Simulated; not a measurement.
# As2Se2Na2, PBE: a self-consistent calculation at fixed positions

Program: an electronic-structure code (development build), plane waves with its own PAW datasets. The cell is a known structure type with other elements put in, at an estimated volume. It was generated, and needn't be a real material.

## Input

Lengths are in Å, energies in eV and positions fractional. Keys for the starting density, mixing and convergence are left out.

```yaml
crystal:
  lattice:
    - [4.598577, 0.0, 0.0]
    - [0.0, 4.598577, 0.0]
    - [0.0, 0.0, 7.423105]
  atoms:
    - { symbol: As, position: [0.25, 0.25, 0.21441] }
    - { symbol: As, position: [0.75, 0.75, 0.78559] }
    - { symbol: Se, position: [0.75, 0.25, 0.0] }
    - { symbol: Se, position: [0.25, 0.75, 0.0] }
    - { symbol: Na, position: [0.25, 0.25, 0.63048] }
    - { symbol: Na, position: [0.75, 0.75, 0.36952] }
kpoints:
  mp_grid: { grid: [4, 4, 3], shift: [0.0, 0.0, 0.0] }
magnetization:
  spin_polarized: false
scf:
  occupations: { method: fermi_dirac }
  lower_state_search: "off"
hamiltonian:
  pseudopotentials: { kind: paw }
  xc: pbe
basis:
  ecutwfc: 420
```

## Result

- Free energy: -23622.3480 eV per cell, -3937.0580 eV per atom (its zero depends on the PAW datasets)
- Energy extrapolated to zero smearing: -23622.2710 eV per cell
- Valence electrons: 80
- k-points at the start of the run: 12
- Spin: not polarised

Electrons near each atom are the smooth valence density's integral over a sphere (radii in Å: As 1.40, Se 1.40, Na 1.40). The spheres may overlap, only waves up to 11 Å⁻¹ are summed, and the values aren't ionic charges.

| Atom | Electrons |
|---|---|
| As 1 | 13.72 |
| As 2 | 13.72 |
| Se 3 | 14.82 |
| Se 4 | 14.82 |
| Na 5 | 8.19 |
| Na 6 | 8.19 |

Long-wave Fourier components of the smooth valence density, as its integral over the cell times exp(-iG·r), in electrons:

| h k l | d, Å | Re | Im |
|---|---|---|---|
| 0 0 1 | 7.423 | 24.5 | 0.00 |
| 0 1 1 | 3.909 | -12.0 | 0.00 |
| 0 1 -1 | 3.909 | 12.0 | 0.00 |
| 1 0 1 | 3.909 | -12.0 | 0.00 |
| 1 0 -1 | 3.909 | 12.0 | 0.00 |
| 0 0 2 | 3.712 | 3.11 | 0.00 |
| 1 1 0 | 3.252 | -11.9 | 0.00 |
| 1 -1 0 | 3.252 | 11.9 | 0.00 |
| 1 1 1 | 2.978 | 26.2 | 0.00 |
| 1 1 -1 | 2.978 | 26.2 | 0.00 |
| 1 -1 1 | 2.978 | -26.2 | 0.00 |
| 1 -1 -1 | 2.978 | -26.2 | 0.00 |
| 0 1 2 | 2.888 | -21.4 | 0.00 |
| 0 1 -2 | 2.888 | 21.4 | 0.00 |

This state isn't known to be the ground state.
